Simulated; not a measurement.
# Sb3Pr2Pd2, PBE: a self-consistent calculation at fixed positions

Program: an electronic-structure code (development build), plane waves with its own PAW datasets. The cell is a crystal's, with a point defect. It was generated, and needn't be a real material.

## Input

Lengths are in Å, energies in eV and positions fractional. Keys for the starting density, mixing and convergence are left out.

```yaml
crystal:
  lattice:
    - [4.358694, -0.10363, 0.015765]
    - [-0.10363, 4.341557, -0.078044]
    - [0.034581, -0.171194, 9.680587]
  atoms:
    - { symbol: Sb, position: [0.763936, 0.263305, 0.495555] }
    - { symbol: Sb, position: [0.278619, 0.727763, 0.4949] }
    - { symbol: Sb, position: [0.269155, 0.256323, 0.662508] }
    - { symbol: Pr, position: [0.245782, 0.252348, 0.257066] }
    - { symbol: Pr, position: [0.746564, 0.779392, 0.741663] }
    - { symbol: Pd, position: [0.746389, 0.237136, 0.005497] }
    - { symbol: Pd, position: [0.199089, 0.756666, 0.001065] }
kpoints:
  mp_grid: { grid: [4, 4, 2], shift: [0.5, 0.0, 0.0] }
magnetization:
  spin_polarized: false
scf:
  occupations: { method: fermi_dirac }
  lower_state_search: "off"
hamiltonian:
  pseudopotentials: { kind: paw }
  xc: pbe
basis:
  ecutwfc: 420
```

## Result

- Free energy: -47266.3884 eV per cell, -6752.3412 eV per atom (its zero depends on the PAW datasets)
- Energy extrapolated to zero smearing: -47265.9313 eV per cell
- Valence electrons: 107
- k-points at the start of the run: 16
- Spin: not polarised

Electrons near each atom are the smooth valence density's integral over a sphere (radii in Å: Sb 1.40, Pr 1.40, Pd 1.40). The spheres may overlap, only waves up to 11 Å⁻¹ are summed, and the values aren't ionic charges.

| Atom | Electrons |
|---|---|
| Sb 1 | 13.41 |
| Sb 2 | 13.42 |
| Sb 3 | 13.46 |
| Pr 4 | 10.41 |
| Pr 5 | 10.52 |
| Pd 6 | 17.02 |
| Pd 7 | 17.02 |

Long-wave Fourier components of the smooth valence density, as its integral over the cell times exp(-iG·r), in electrons:

| h k l | d, Å | Re | Im |
|---|---|---|---|
| 0 0 1 | 9.676 | -2.20 | 10.5 |
| 0 0 2 | 4.838 | 30.7 | -10.6 |
| 1 0 0 | 4.355 | 1.87 | -10.3 |
| 0 1 0 | 4.336 | 0.22 | -11.4 |
| 0 1 -1 | 4.010 | 10.8 | 4.49 |
| 1 0 1 | 3.980 | -0.20 | 4.60 |
| 1 0 -1 | 3.962 | 11.6 | 7.56 |
| 0 1 1 | 3.905 | -2.04 | 6.81 |
| 0 1 -2 | 3.287 | 6.32 | 4.48 |
| 1 0 2 | 3.246 | -2.88 | 5.95 |
| 1 0 -2 | 3.227 | 9.34 | 4.01 |
| 0 0 3 | 3.225 | 17.2 | -2.67 |
| 0 1 2 | 3.174 | -9.04 | 4.29 |
| 1 -1 0 | 3.148 | -20.2 | 0.15 |

This state isn't known to be the ground state.
